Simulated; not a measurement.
# Cd2H4O4, PBE: a self-consistent calculation at fixed positions

Program: an electronic-structure code (development build), plane waves with its own PAW datasets. The cell is strained, with displaced atoms. It was generated, and needn't be a real material.

## Input

Lengths are in Å, energies in eV and positions fractional. Keys for the starting density, mixing and convergence are left out.

```yaml
crystal:
  lattice:
    - [-0.126523, 0.032442, 3.44256]
    - [5.708318, -0.164842, -0.059118]
    - [2.642135, 5.264264, 1.736506]
  atoms:
    - { symbol: Cd, position: [0.850137, 0.853871, 0.298618], spin: 0.1 }
    - { symbol: Cd, position: [0.154567, 0.152146, 0.699525], spin: 0.1 }
    - { symbol: H, position: [0.158699, 0.68315, 0.670316], spin: 0.1 }
    - { symbol: H, position: [0.833744, 0.352714, 0.332453], spin: 0.1 }
    - { symbol: H, position: [0.832089, 0.498015, 0.001798], spin: 0.1 }
    - { symbol: O, position: [0.484786, 0.1116, 0.002424], spin: 0.1 }
    - { symbol: O, position: [0.213556, 0.596185, 0.560719], spin: 0.1 }
    - { symbol: O, position: [0.784385, 0.165506, 0.426477], spin: 0.1 }
    - { symbol: H, position: [0.232188, 0.667188, 0.001436], spin: 0.1 }
    - { symbol: O, position: [0.944743, 0.69872, 0.991298], spin: 0.1 }
kpoints:
  mp_grid: { grid: [6, 4, 4], shift: [0.0, 0.5, 0.5] }
magnetization:
  spin_polarized: true
scf:
  occupations: { method: fermi_dirac, width: 0.024 }
hamiltonian:
  pseudopotentials: { kind: paw }
  xc: pbe
basis:
  ecutwfc: 420
total_charge: -1.0
```

## Result

- Free energy: -18831.2977 eV per cell, -1883.1298 eV per atom (its zero depends on the PAW datasets)
- Energy extrapolated to zero smearing: -18831.2960 eV per cell
- Valence electrons: 69
- k-points at the start of the run: 48
- Spin: collinear, with every site's spin moment under 0.01 μB

Electrons near each atom are the smooth valence density's integral over a sphere (radii in Å: Cd 1.40, H 0.66, O 0.95). The spheres may overlap, only waves up to 11 Å⁻¹ are summed, and the values aren't ionic charges.

| Atom | Electrons |
|---|---|
| Cd 1 | 18.77 |
| Cd 2 | 18.74 |
| H 3 | 1.07 |
| H 4 | 1.08 |
| H 5 | 0.68 |
| O 6 | 5.53 |
| O 7 | 5.83 |
| O 8 | 5.85 |
| H 9 | 0.92 |
| O 10 | 5.84 |

Long-wave Fourier components of the smooth valence density, as its integral over the cell times exp(-iG·r), in electrons:

| h k l | d, Å | Re | Im |
|---|---|---|---|
| 0 0 1 | 5.323 | -8.80 | -0.26 |
| 0 1 0 | 5.143 | 19.2 | 0.17 |
| 0 1 1 | 4.909 | 18.6 | 0.17 |
| 1 0 1 | 3.290 | 19.4 | 1.32 |
| 1 0 0 | 3.259 | 18.9 | 0.84 |
| 0 1 -1 | 3.091 | -19.2 | 5.97 |
| 1 -1 0 | 3.007 | 15.4 | -1.94 |
| 0 1 2 | 2.939 | -20.0 | 5.35 |
| 1 1 1 | 2.886 | 12.7 | -1.14 |
| 0 2 1 | 2.848 | 24.9 | 0.38 |
| 1 -1 1 | 2.669 | -4.14 | -12.1 |
| 0 0 2 | 2.662 | -6.03 | 0.50 |
| 0 2 0 | 2.572 | -10.5 | -13.7 |
| 1 -1 -1 | 2.571 | -5.68 | -12.1 |

This state isn't known to be the ground state.
